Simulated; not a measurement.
# PaNa3F8, r2SCAN: a self-consistent calculation at fixed positions

Program: an electronic-structure code (development build), plane waves with its own PAW datasets. The cell matches entry 4337364 of the Crystallography Open Database, at 1.044 times its volume per atom.

## Input

Lengths are in Å, energies in eV and positions fractional. Keys for the starting density, mixing and convergence are left out.

```yaml
crystal:
  lattice:
    - [-2.75990685, 2.75990685, 5.50216329]
    - [2.75990685, -2.75990685, 5.50216329]
    - [2.75990685, 2.75990685, -5.50216329]
  atoms:
    - { symbol: Pa, position: [0.0, 0.0, 0.0] }
    - { symbol: Na, position: [0.25, 0.75, 0.5] }
    - { symbol: Na, position: [0.75, 0.25, 0.5] }
    - { symbol: Na, position: [0.5, 0.5, 0.0] }
    - { symbol: F, position: [0.35021, 0.35021, 0.4666] }
    - { symbol: F, position: [0.35021, 0.88361, 0.0] }
    - { symbol: F, position: [0.88361, 0.88361, 0.5334] }
    - { symbol: F, position: [0.88361, 0.35021, 0.0] }
    - { symbol: F, position: [0.64979, 0.11639, 0.0] }
    - { symbol: F, position: [0.64979, 0.64979, 0.5334] }
    - { symbol: F, position: [0.11639, 0.64979, 0.0] }
    - { symbol: F, position: [0.11639, 0.11639, 0.4666] }
kpoints:
  mp_grid: { grid: [4, 4, 5], shift: [0.0, 0.0, 0.5] }
magnetization:
  spin_polarized: false
scf:
  occupations: { method: gaussian, width: 0.0296 }
  lower_state_search: "off"
hamiltonian:
  pseudopotentials: { kind: paw }
  xc: r2scan
basis:
  ecutwfc: 500
```

## Result

- Free energy: -24621.5053 eV per cell, -2051.7921 eV per atom (its zero depends on the PAW datasets)
- Energy extrapolated to zero smearing: -24621.5053 eV per cell
- Valence electrons: 96
- k-points at the start of the run: 27
- Spin: not polarised

Electrons near each atom are the smooth valence density's integral over a sphere (radii in Å: Pa 1.40, Na 1.40, F 0.96). The spheres may overlap, only waves up to 11 Å⁻¹ are summed, and the values aren't ionic charges.

| Atom | Electrons |
|---|---|
| Pa 1 | 9.64 |
| Na 2 | 8.27 |
| Na 3 | 8.27 |
| Na 4 | 8.26 |
| F 5 | 6.75 |
| F 6 | 6.75 |
| F 7 | 6.75 |
| F 8 | 6.75 |
| F 9 | 6.75 |
| F 10 | 6.75 |
| F 11 | 6.75 |
| F 12 | 6.75 |

Long-wave Fourier components of the smooth valence density, as its integral over the cell times exp(-iG·r), in electrons:

| h k l | d, Å | Re | Im |
|---|---|---|---|
| 1 1 -1 | 5.502 | 6.34 | 0.00 |
| 0 1 0 | 4.934 | 4.52 | 0.00 |
| 0 1 -1 | 4.934 | 4.52 | 0.00 |
| 1 0 0 | 4.934 | 4.52 | 0.00 |
| 1 0 -1 | 4.934 | 4.52 | 0.00 |
| 0 0 1 | 3.903 | -0.18 | 0.00 |
| 1 -1 0 | 3.903 | -0.18 | 0.00 |
| 0 2 -1 | 3.183 | 25.6 | 0.00 |
| 1 1 0 | 3.183 | 25.6 | 0.00 |
| 1 1 -2 | 3.183 | 25.6 | 0.00 |
| 2 0 -1 | 3.183 | 25.6 | 0.00 |
| 1 2 -2 | 3.055 | -4.78 | 0.00 |
| 1 2 -1 | 3.055 | -4.78 | 0.00 |
| 2 1 -2 | 3.055 | -4.78 | 0.00 |

This state isn't known to be the ground state.
